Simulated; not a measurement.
# Br4Be2, PBE: a self-consistent calculation at fixed positions

Program: an electronic-structure code (development build), plane waves with its own PAW datasets. The cell is a known structure type with other elements put in, then strained and with its atoms displaced. It was generated, and needn't be a real material.

## Input

Lengths are in Å, energies in eV and positions fractional. Keys for the starting density, mixing and convergence are left out.

```yaml
crystal:
  lattice:
    - [0.015988, 0.007435, 5.66505]
    - [5.664277, 0.008252, 0.016165]
    - [2.831801, 5.254629, -2.817468]
  atoms:
    - { symbol: Br, position: [0.156041, 0.052601, 0.28737] }
    - { symbol: Br, position: [0.923902, 0.950877, 0.793262] }
    - { symbol: Br, position: [0.384637, 0.323555, 0.764272] }
    - { symbol: Br, position: [0.630295, 0.706401, 0.229313] }
    - { symbol: Be, position: [0.28726, 0.037521, 0.986813] }
    - { symbol: Be, position: [0.718611, 0.022678, 0.964754] }
kpoints:
  mp_grid: { grid: [4, 4, 4], shift: [0.5, 0.5, 0.5] }
magnetization:
  spin_polarized: false
scf:
  occupations: { method: fermi_dirac }
  lower_state_search: "off"
hamiltonian:
  pseudopotentials: { kind: paw }
  xc: pbe
basis:
  ecutwfc: 420
```

## Result

- Free energy: -11323.3887 eV per cell, -1887.2315 eV per atom (its zero depends on the PAW datasets)
- Energy extrapolated to zero smearing: -11323.3887 eV per cell
- Valence electrons: 32
- k-points at the start of the run: 32
- Spin: not polarised

Electrons near each atom are the smooth valence density's integral over a sphere (radii in Å: Br 1.40, Be 1.31). The spheres may overlap, only waves up to 11 Å⁻¹ are summed, and the values aren't ionic charges.

| Atom | Electrons |
|---|---|
| Br 1 | 6.08 |
| Br 2 | 6.25 |
| Br 3 | 6.31 |
| Br 4 | 6.20 |
| Be 5 | 2.57 |
| Be 6 | 2.38 |

Long-wave Fourier components of the smooth valence density, as its integral over the cell times exp(-iG·r), in electrons:

| h k l | d, Å | Re | Im |
|---|---|---|---|
| 0 0 1 | 5.254 | 3.81 | 0.14 |
| 0 1 1 | 4.992 | 8.30 | 0.00 |
| 1 0 0 | 4.992 | -0.36 | -1.59 |
| 1 0 -1 | 4.981 | -1.17 | 0.62 |
| 0 1 0 | 4.980 | 8.38 | -0.21 |
| 1 1 0 | 4.017 | 0.31 | -0.60 |
| 1 -1 -1 | 3.994 | 0.66 | -0.01 |
| 1 1 1 | 3.197 | -11.2 | 3.43 |
| 1 1 -1 | 3.185 | 10.7 | -0.88 |
| 1 -1 -2 | 3.180 | -11.8 | -1.56 |
| 1 -1 0 | 3.179 | 11.2 | -1.16 |
| 0 1 2 | 2.983 | -0.60 | 2.76 |
| 1 0 1 | 2.983 | -0.12 | 1.60 |
| 1 0 -2 | 2.976 | -1.03 | -1.25 |

This state isn't known to be the ground state.
